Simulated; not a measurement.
# Se2, PBE: a self-consistent calculation at fixed positions

Program: an electronic-structure code (development build), plane waves with its own PAW datasets. The system is an isolated atom, molecule or cluster in a periodic box.

## Input

Lengths are in Å, energies in eV and positions fractional. Keys for the starting density, mixing and convergence are left out.

```yaml
crystal:
  lattice:
    - [13.71623, 0.0, 0.0]
    - [0.0, 11.438487, 0.0]
    - [0.0, 0.0, 9.225322]
  atoms:
    - { symbol: Se, position: [0.908154, 0.198457, 0.432261] }
    - { symbol: Se, position: [0.101168, 0.306644, 0.333512] }
kpoints:
  mp_grid: { grid: [1, 1, 1], shift: [0.0, 0.0, 0.0] }
magnetization:
  spin_polarized: false
scf:
  occupations: { method: fermi_dirac }
  lower_state_search: "off"
hamiltonian:
  pseudopotentials: { kind: paw }
  xc: pbe
basis:
  ecutwfc: 420
```

## Result

- Free energy: -10934.1765 eV per cell, -5467.0883 eV per atom (its zero depends on the PAW datasets)
- Energy extrapolated to zero smearing: -10934.0355 eV per cell
- Valence electrons: 32
- k-points at the start of the run: 1
- Spin: not polarised

Electrons near each atom are the smooth valence density's integral over a sphere (radii in Å: Se 1.40). The spheres may overlap, only waves up to 11 Å⁻¹ are summed, and the values aren't ionic charges.

| Atom | Electrons |
|---|---|
| Se 1 | 14.44 |
| Se 2 | 14.44 |

Long-wave Fourier components of the smooth valence density, as its integral over the cell times exp(-iG·r), in electrons:

| h k l | d, Å | Re | Im |
|---|---|---|---|
| 1 0 0 | 13.716 | 25.7 | -0.75 |
| 0 1 0 | 11.438 | -0.47 | -29.2 |
| 0 0 1 | 9.225 | -21.4 | -19.4 |
| 1 1 0 | 8.785 | -0.81 | -17.8 |
| 1 -1 0 | 8.785 | 0.39 | 29.1 |
| 1 0 1 | 7.655 | -21.6 | -18.4 |
| 1 0 -1 | 7.655 | -13.1 | 12.6 |
| 0 1 1 | 7.181 | -19.4 | 22.1 |
| 0 1 -1 | 7.181 | 16.0 | 17.1 |
| 2 0 0 | 6.858 | 10.4 | -0.61 |
| 1 1 1 | 6.362 | -14.8 | 17.9 |
| 1 1 -1 | 6.362 | 6.38 | 6.43 |
| 1 -1 1 | 6.362 | 19.0 | -21.5 |
| 1 -1 -1 | 6.362 | -16.4 | -17.7 |

This state isn't known to be the ground state.
